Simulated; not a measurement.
# Be2, r2SCAN: a self-consistent calculation at fixed positions

Program: an electronic-structure code (development build), plane waves with its own PAW datasets. The system is an isolated atom, molecule or cluster in a periodic box.

## Input

Lengths are in Å, energies in eV and positions fractional. Keys for the starting density, mixing and convergence are left out.

```yaml
crystal:
  lattice:
    - [11.58485, 0.0, 0.0]
    - [0.0, 11.943216, 0.0]
    - [0.0, 0.0, 11.088667]
  atoms:
    - { symbol: Be, position: [0.408339, 0.458166, 0.252742] }
    - { symbol: Be, position: [0.245162, 0.568299, 0.209056] }
kpoints:
  mp_grid: { grid: [1, 1, 1], shift: [0.0, 0.0, 0.0] }
magnetization:
  spin_polarized: false
scf:
  occupations: { method: cold, width: 0.1604 }
  lower_state_search: "off"
hamiltonian:
  pseudopotentials: { kind: paw }
  xc: r2scan
basis:
  ecutwfc: 500
```

## Result

- Free energy: -179.4222 eV per cell, -89.7111 eV per atom (its zero depends on the PAW datasets)
- Energy extrapolated to zero smearing: -179.4222 eV per cell
- Valence electrons: 4
- k-points at the start of the run: 1
- Spin: not polarised

Electrons near each atom are the smooth valence density's integral over a sphere (radii in Å: Be 1.31). The spheres may overlap, only waves up to 11 Å⁻¹ are summed, and the values aren't ionic charges.

| Atom | Electrons |
|---|---|
| Be 1 | 1.15 |
| Be 2 | 1.15 |

Long-wave Fourier components of the smooth valence density, as its integral over the cell times exp(-iG·r), in electrons:

| h k l | d, Å | Re | Im |
|---|---|---|---|
| 0 1 0 | 11.943 | -3.37 | 0.28 |
| 1 0 0 | 11.585 | -1.42 | -2.72 |
| 0 0 1 | 11.089 | 0.42 | -3.52 |
| 1 1 0 | 8.316 | 1.74 | 2.74 |
| 1 -1 0 | 8.316 | 0.77 | 1.82 |
| 0 1 1 | 8.126 | -0.12 | 3.18 |
| 0 1 -1 | 8.126 | -0.57 | -2.77 |
| 1 0 1 | 8.011 | -2.32 | 0.88 |
| 1 0 -1 | 8.011 | 2.46 | -1.69 |
| 1 1 1 | 6.653 | 2.53 | -1.21 |
| 1 1 -1 | 6.653 | -2.29 | 1.87 |
| 1 -1 1 | 6.653 | 1.38 | -0.40 |
| 1 -1 -1 | 6.653 | -1.84 | 1.05 |
| 0 2 0 | 5.972 | 2.01 | -0.34 |

This state isn't known to be the ground state.
